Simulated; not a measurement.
# Sr4H4Ge4Ga4, PBE: a self-consistent calculation at fixed positions

Program: an electronic-structure code (development build), plane waves with its own PAW datasets. The cell is a crystal's, with a point defect. It was generated, and needn't be a real material.

## Input

Lengths are in Å, energies in eV and positions fractional. Keys for the starting density, mixing and convergence are left out.

```yaml
crystal:
  lattice:
    - [8.299676, -0.306017, -0.240775]
    - [-4.414857, 7.532116, 0.231872]
    - [-0.141687, 0.075753, 4.658283]
  atoms:
    - { symbol: Sr, position: [0.003191, 0.007113, 0.991694] }
    - { symbol: Sr, position: [0.995854, 0.489335, 0.029009] }
    - { symbol: Sr, position: [0.514257, 0.004047, 0.01467] }
    - { symbol: Sr, position: [0.483212, 0.477197, 0.004203] }
    - { symbol: H, position: [0.334663, 0.16394, 0.896777] }
    - { symbol: H, position: [0.32181, 0.649966, 0.924762] }
    - { symbol: H, position: [0.848136, 0.186788, 0.900745] }
    - { symbol: Ge, position: [0.836377, 0.654838, 0.908349] }
    - { symbol: Ge, position: [0.155857, 0.335342, 0.444636] }
    - { symbol: Ge, position: [0.17422, 0.828643, 0.450673] }
    - { symbol: Ge, position: [0.664535, 0.327363, 0.435374] }
    - { symbol: H, position: [0.673373, 0.826836, 0.465241] }
    - { symbol: Ga, position: [0.332573, 0.175682, 0.559943] }
    - { symbol: Ga, position: [0.336994, 0.660281, 0.57922] }
    - { symbol: Ga, position: [0.825505, 0.146718, 0.559495] }
    - { symbol: Ga, position: [0.865906, 0.697138, 0.547544] }
kpoints:
  mp_grid: { grid: [3, 3, 4], shift: [0.5, 0.5, 0.5] }
magnetization:
  spin_polarized: false
scf:
  occupations: { method: fermi_dirac }
  lower_state_search: "off"
hamiltonian:
  pseudopotentials: { kind: paw }
  xc: pbe
basis:
  ecutwfc: 420
```

## Result

- Free energy: -46546.5114 eV per cell, -2909.1570 eV per atom (its zero depends on the PAW datasets)
- Energy extrapolated to zero smearing: -46546.4301 eV per cell
- Valence electrons: 152
- k-points at the start of the run: 18
- Spin: not polarised

Electrons near each atom are the smooth valence density's integral over a sphere (radii in Å: Sr 1.40, H 0.66, Ge 1.40, Ga 1.40). The spheres may overlap, only waves up to 11 Å⁻¹ are summed, and the values aren't ionic charges.

| Atom | Electrons |
|---|---|
| Sr 1 | 8.20 |
| Sr 2 | 8.31 |
| Sr 3 | 8.10 |
| Sr 4 | 8.25 |
| H 5 | 0.72 |
| H 6 | 0.70 |
| H 7 | 0.71 |
| Ge 8 | 14.58 |
| Ge 9 | 13.14 |
| Ge 10 | 13.13 |
| Ge 11 | 13.00 |
| H 12 | 0.51 |
| Ga 13 | 12.39 |
| Ga 14 | 12.22 |
| Ga 15 | 12.26 |
| Ga 16 | 13.63 |

Long-wave Fourier components of the smooth valence density, as the integral over the cell of the density times exp(-iG·r), in electrons:

| h k l | d, Å | Re | Im |
|---|---|---|---|
| 1 -1 0 | 7.442 | -1.07 | -18.5 |
| 0 1 0 | 7.362 | -10.8 | -1.73 |
| 1 0 0 | 7.002 | 13.8 | -1.18 |
| 0 0 1 | 4.651 | -34.9 | 10.1 |
| 1 -2 0 | 4.360 | -20.9 | 2.51 |
| 2 -1 0 | 4.136 | 20.7 | -2.96 |
| 1 1 0 | 4.095 | 0.42 | 6.94 |
| 1 -1 -1 | 4.067 | 7.84 | -6.81 |
| 0 1 1 | 3.983 | -11.8 | 13.2 |
| 1 0 -1 | 3.939 | 3.28 | 15.1 |
| 0 1 -1 | 3.883 | 6.70 | 12.1 |
| 1 -1 1 | 3.832 | 8.34 | 5.99 |
| 1 0 1 | 3.812 | -6.93 | 16.7 |
| 2 -2 0 | 3.721 | -23.0 | -16.5 |

This state isn't known to be the ground state.
